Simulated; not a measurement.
# Fe2O2, r2SCAN: a self-consistent calculation at fixed positions

Program: an electronic-structure code (development build), plane waves with its own PAW datasets. The cell is a known structure type with other elements put in, at an estimated volume. It was generated, and needn't be a real material.

## Input

Lengths are in Å, energies in eV and positions fractional. Keys for the starting density, mixing and convergence are left out.

```yaml
crystal:
  lattice:
    - [2.21191575, 2.21191575, 0.0]
    - [-2.21191575, 2.21191575, 0.0]
    - [0.0, 0.0, 4.4238315]
  symmetry: { detect: false, time_reversal: true }
  atoms:
    - { symbol: Fe, position: [0.0, 0.0, 0.0], spin: 4.0 }
    - { symbol: Fe, position: [0.5, 0.5, 0.5], spin: 4.0 }
    - { symbol: O, position: [0.0, 0.0, 0.5] }
    - { symbol: O, position: [0.5, 0.5, 0.0] }
kpoints:
  mp_grid: { grid: [6, 6, 4], shift: [0.5, 0.5, 0.5] }
magnetization:
  spin_polarized: true
scf:
  occupations: { method: fermi_dirac }
hamiltonian:
  pseudopotentials: { kind: paw }
  xc: r2scan
basis:
  ecutwfc: 500
```

## Result

- Free energy: -10108.4323 eV per cell, -2527.1081 eV per atom (its zero depends on the PAW datasets)
- Energy extrapolated to zero smearing: -10108.4016 eV per cell
- Valence electrons: 44
- k-points at the start of the run: 72
- Spin: collinear
- Total spin moment of the cell: about 8.0 μB

Electrons near each atom are the smooth valence density's integral over a sphere (radii in Å: Fe 1.40, O 0.95). The spheres may overlap, only waves up to 11 Å⁻¹ are summed, and the values aren't ionic charges. The spin moments are the program's own, from other spheres that don't overlap.

| Atom | Electrons | Spin moment, μB |
|---|---|---|
| Fe 1 | 15.25 | 3.55 |
| Fe 2 | 15.25 | 3.55 |
| O 3 | 5.69 | 0.27 |
| O 4 | 5.69 | 0.27 |

Long-wave Fourier components of the smooth valence density, as its integral over the cell times exp(-iG·r), in electrons:

| h k l | d, Å | Re | Im |
|---|---|---|---|
| 0 1 1 | 2.554 | 12.6 | 0.00 |
| 0 1 -1 | 2.554 | 12.6 | 0.00 |
| 1 0 1 | 2.554 | 12.5 | 0.00 |
| 1 0 -1 | 2.554 | 12.6 | 0.00 |
| 0 0 2 | 2.212 | 25.3 | 0.00 |
| 1 1 0 | 2.212 | 25.4 | 0.00 |
| 1 -1 0 | 2.212 | 25.4 | 0.00 |
| 1 1 -1 | 1.978 | -0.13 | 0.00 |
| 1 -1 -1 | 1.978 | 0.13 | 0.00 |
| 0 1 2 | 1.806 | 0.08 | 0.00 |
| 0 1 -2 | 1.806 | -0.08 | 0.00 |
| 0 2 0 | 1.564 | 16.8 | 0.00 |
| 1 1 2 | 1.564 | 16.6 | 0.00 |
| 1 1 -2 | 1.564 | 16.8 | 0.00 |

This state isn't known to be the ground state.
